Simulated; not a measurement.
# Au4Eu2Si4, r2SCAN +U: a self-consistent calculation at fixed positions

Program: an electronic-structure code (development build), plane waves with its own PAW datasets. The cell matches entry 1510396 of the Crystallography Open Database, at 1.029 times its volume per atom.

## Input

Lengths are in Å, energies in eV and positions fractional. Keys for the starting density, mixing and convergence are left out.

```yaml
crystal:
  lattice:
    - [-2.19682823, 2.19682823, 5.10338542]
    - [2.19682823, -2.19682823, 5.10338542]
    - [4.39365645, 4.39365645, -10.20677085]
  atoms:
    - { symbol: Au, position: [0.75, 0.25, 0.25] }
    - { symbol: Au, position: [0.75, 0.25, 0.75] }
    - { symbol: Au, position: [0.25, 0.75, 0.25] }
    - { symbol: Au, position: [0.25, 0.75, 0.75] }
    - { symbol: Eu, position: [0.0, 0.0, 0.0], spin: 7.0 }
    - { symbol: Eu, position: [0.0, 0.0, 0.5], spin: 7.0 }
    - { symbol: Si, position: [0.39, 0.39, 0.0] }
    - { symbol: Si, position: [0.39, 0.39, 0.5] }
    - { symbol: Si, position: [0.61, 0.61, 0.0] }
    - { symbol: Si, position: [0.61, 0.61, 0.5] }
kpoints:
  mp_grid: { grid: [5, 5, 3], shift: [0.0, 0.0, 0.5] }
magnetization:
  spin_polarized: true
scf:
  occupations: { method: fermi_dirac }
  lower_state_search: full
hamiltonian:
  pseudopotentials: { kind: paw }
  xc: r2scan
  hubbard:
    projectors: all-electron-ortho-atomic
    sites: [{ species: Eu, l: f, u_eff: 4.09 }]
basis:
  ecutwfc: 500
```

## Result

- Free energy: -72775.8177 eV per cell, -7277.5818 eV per atom (its zero depends on the PAW datasets)
- Energy extrapolated to zero smearing: -72775.7768 eV per cell
- Valence electrons: 126
- k-points at the start of the run: 38 (the crystal's symmetry wasn't imposed)
- Spin: collinear
- Total spin moment of the cell: about 0.0 μB

Electrons near each atom are the smooth valence density's integral over a sphere (radii in Å: Au 1.40, Eu 1.40, Si 1.40). The spheres may overlap, only waves up to 11 Å⁻¹ are summed, and the values aren't ionic charges. The spin moments are the program's own, from other spheres that don't overlap.

| Atom | Electrons | Spin moment, μB |
|---|---|---|
| Au 1 | 17.97 | 0.00 |
| Au 2 | 17.97 | 0.00 |
| Au 3 | 17.97 | 0.00 |
| Au 4 | 17.97 | 0.00 |
| Eu 5 | 14.86 | -6.91 |
| Eu 6 | 14.86 | 6.91 |
| Si 7 | 3.50 | 0.00 |
| Si 8 | 3.50 | 0.00 |
| Si 9 | 3.50 | 0.00 |
| Si 10 | 3.50 | 0.00 |

Long-wave Fourier components of the smooth valence density, as its integral over the cell times exp(-iG·r), in electrons:

| h k l | d, Å | Re | Im |
|---|---|---|---|
| 1 1 -2 | 5.103 | -34.5 | 0.00 |
| 0 1 -2 | 4.036 | 18.0 | 0.00 |
| 1 0 -2 | 4.036 | 18.0 | 0.00 |
| 0 1 0 | 4.036 | 18.0 | 0.00 |
| 1 0 0 | 4.036 | 18.0 | 0.00 |
| 1 -1 0 | 3.107 | -23.6 | 0.00 |
| 0 0 2 | 3.107 | -23.6 | 0.00 |
| 1 2 -4 | 2.690 | 18.9 | 0.00 |
| 2 1 -4 | 2.690 | 18.9 | 0.00 |
| 1 2 -2 | 2.690 | 18.8 | 0.00 |
| 2 1 -2 | 2.690 | 18.8 | 0.00 |
| 0 2 -2 | 2.654 | 59.6 | 0.00 |
| 2 0 -2 | 2.654 | 59.6 | 0.00 |
| 1 1 -4 | 2.654 | 59.6 | 0.00 |

This state isn't known to be the ground state.
